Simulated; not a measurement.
# Eu2O3, PBE: a self-consistent calculation at fixed positions

Program: an electronic-structure code (development build), plane waves with its own PAW datasets. The cell is a known structure type with other elements put in, at an estimated volume. It was generated, and needn't be a real material.

## Input

Lengths are in Å, energies in eV and positions fractional. Keys for the starting density, mixing and convergence are left out.

```yaml
crystal:
  lattice:
    - [3.976669, 0.0, 0.0]
    - [-1.988334, 3.443899, 0.0]
    - [0.0, 0.0, 6.223901]
  atoms:
    - { symbol: Eu, position: [0.3333, 0.6667, 0.25], spin: 7, spin_axis: [-0.62657, -0.54689, 0.55526] }
    - { symbol: Eu, position: [0.6667, 0.3333, 0.75], spin: 7, spin_axis: [0.6235, -0.47155, 0.62361] }
    - { symbol: O, position: [0.25, 0.25, 0.0] }
    - { symbol: O, position: [0.75, 0.0, 0.0] }
    - { symbol: O, position: [0.0, 0.75, 0.0] }
kpoints:
  mp_grid: { grid: [5, 5, 3], shift: [0.0, 0.0, 0.5] }
magnetization:
  noncollinear: true
  spin_orbit: false
scf:
  occupations: { method: fermi_dirac }
hamiltonian:
  pseudopotentials: { kind: paw }
  xc: pbe
basis:
  ecutwfc: 420
```

## Result

- Free energy: -19230.5934 eV per cell, -3846.1187 eV per atom (its zero depends on the PAW datasets)
- Energy extrapolated to zero smearing: -19230.5024 eV per cell
- Valence electrons: 52
- k-points at the start of the run: 24
- Spin: spinor wavefunctions
- Total spin moment of the cell: about (0.0, -8.7, 10.0) μB

Electrons near each atom are the smooth valence density's integral over a sphere (radii in Å: Eu 1.40, O 0.95). The spheres may overlap, only waves up to 11 Å⁻¹ are summed, and the values aren't ionic charges. The spin moments are the program's own, under a smooth weight round each atom that overlaps its neighbours', so an atom can show some of a neighbour's spin and they needn't add up to the total.

| Atom | Electrons | Spin moment (x, y, z), μB |
|---|---|---|
| Eu 1 | 15.07 | -0.02, -4.07, 4.71 |
| Eu 2 | 15.07 | -0.01, -4.07, 4.71 |
| O 3 | 5.66 | 0.00, 0.04, -0.04 |
| O 4 | 5.66 | 0.00, 0.04, -0.04 |
| O 5 | 5.66 | 0.00, 0.04, -0.04 |

Long-wave Fourier components of the smooth valence density, as the integral over the cell of the density times exp(-iG·r), in electrons:

| h k l | d, Å | Re | Im |
|---|---|---|---|
| 0 0 1 | 6.224 | 16.9 | 0.00 |
| 0 1 0 | 3.444 | -6.23 | 0.00 |
| 1 0 0 | 3.444 | -6.23 | 0.00 |
| 1 -1 0 | 3.444 | -6.24 | 0.00 |
| 0 0 2 | 3.112 | -6.36 | 0.00 |
| 0 1 1 | 3.013 | 21.2 | 0.00 |
| 0 1 -1 | 3.013 | -12.7 | 0.00 |
| 1 0 1 | 3.013 | -12.7 | 0.00 |
| 1 0 -1 | 3.013 | 21.2 | 0.00 |
| 1 -1 1 | 3.013 | 21.2 | 0.00 |
| 1 -1 -1 | 3.013 | -12.7 | 0.00 |
| 0 1 2 | 2.309 | 10.6 | 0.00 |
| 0 1 -2 | 2.309 | 10.9 | 0.00 |
| 1 0 2 | 2.309 | 10.9 | 0.00 |

This state isn't known to be the ground state.
